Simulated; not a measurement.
# Cr2I6, PBE: a self-consistent calculation at fixed positions

Program: an electronic-structure code (development build), plane waves with its own PAW datasets. The cell is a known structure type with other elements put in, at an estimated volume. It was generated, and needn't be a real material.

## Input

Lengths are in Å, energies in eV and positions fractional. Keys for the starting density, mixing and convergence are left out.

```yaml
crystal:
  lattice:
    - [3.564137, 6.173266, 0.0]
    - [-3.564137, 6.173266, 0.0]
    - [0.0, -4.115511, 6.639082]
  atoms:
    - { symbol: Cr, position: [0.182, 0.182, 0.546] }
    - { symbol: Cr, position: [0.818, 0.818, 0.454] }
    - { symbol: I, position: [0.422, 0.0785, 0.2415] }
    - { symbol: I, position: [0.741, 0.422, 0.2415] }
    - { symbol: I, position: [0.0785, 0.741, 0.2415] }
    - { symbol: I, position: [0.578, 0.9215, 0.7585] }
    - { symbol: I, position: [0.259, 0.578, 0.7585] }
    - { symbol: I, position: [0.9215, 0.259, 0.7585] }
kpoints:
  mp_grid: { grid: [3, 3, 3], shift: [0.0, 0.0, 0.0] }
magnetization:
  spin_polarized: false
scf:
  occupations: { method: fermi_dirac }
  lower_state_search: "off"
hamiltonian:
  pseudopotentials: { kind: paw }
  xc: pbe
basis:
  ecutwfc: 420
```

## Result

- Free energy: -51831.6542 eV per cell, -6478.9568 eV per atom (its zero depends on the PAW datasets)
- Energy extrapolated to zero smearing: -51831.3386 eV per cell
- Valence electrons: 130
- k-points at the start of the run: 6
- Spin: not polarised

Electrons near each atom are the smooth valence density's integral over a sphere (radii in Å: Cr 1.40, I 1.40). The spheres may overlap, only waves up to 11 Å⁻¹ are summed, and the values aren't ionic charges.

| Atom | Electrons |
|---|---|
| Cr 1 | 12.82 |
| Cr 2 | 12.82 |
| I 3 | 15.02 |
| I 4 | 15.02 |
| I 5 | 15.02 |
| I 6 | 15.02 |
| I 7 | 15.02 |
| I 8 | 15.02 |

Long-wave Fourier components of the smooth valence density, as its integral over the cell times exp(-iG·r), in electrons:

| h k l | d, Å | Re | Im |
|---|---|---|---|
| 0 0 1 | 6.639 | -19.4 | 0.00 |
| 1 0 0 | 5.896 | 8.45 | 0.00 |
| 0 1 0 | 5.896 | 8.45 | 0.00 |
| 1 1 -1 | 5.896 | 8.45 | 0.00 |
| 0 1 -1 | 5.247 | -17.2 | 0.00 |
| 1 0 -1 | 5.247 | -17.2 | 0.00 |
| 1 1 0 | 5.247 | -17.2 | 0.00 |
| 1 0 1 | 3.876 | -1.48 | 0.00 |
| 0 1 1 | 3.876 | -1.48 | 0.00 |
| 1 1 -2 | 3.876 | -1.48 | 0.00 |
| 2 1 -1 | 3.564 | -13.9 | 0.00 |
| 1 2 -1 | 3.564 | -13.9 | 0.00 |
| 1 -1 0 | 3.564 | -13.9 | 0.00 |
| 1 0 -2 | 3.347 | 17.9 | 0.00 |

This state isn't known to be the ground state.
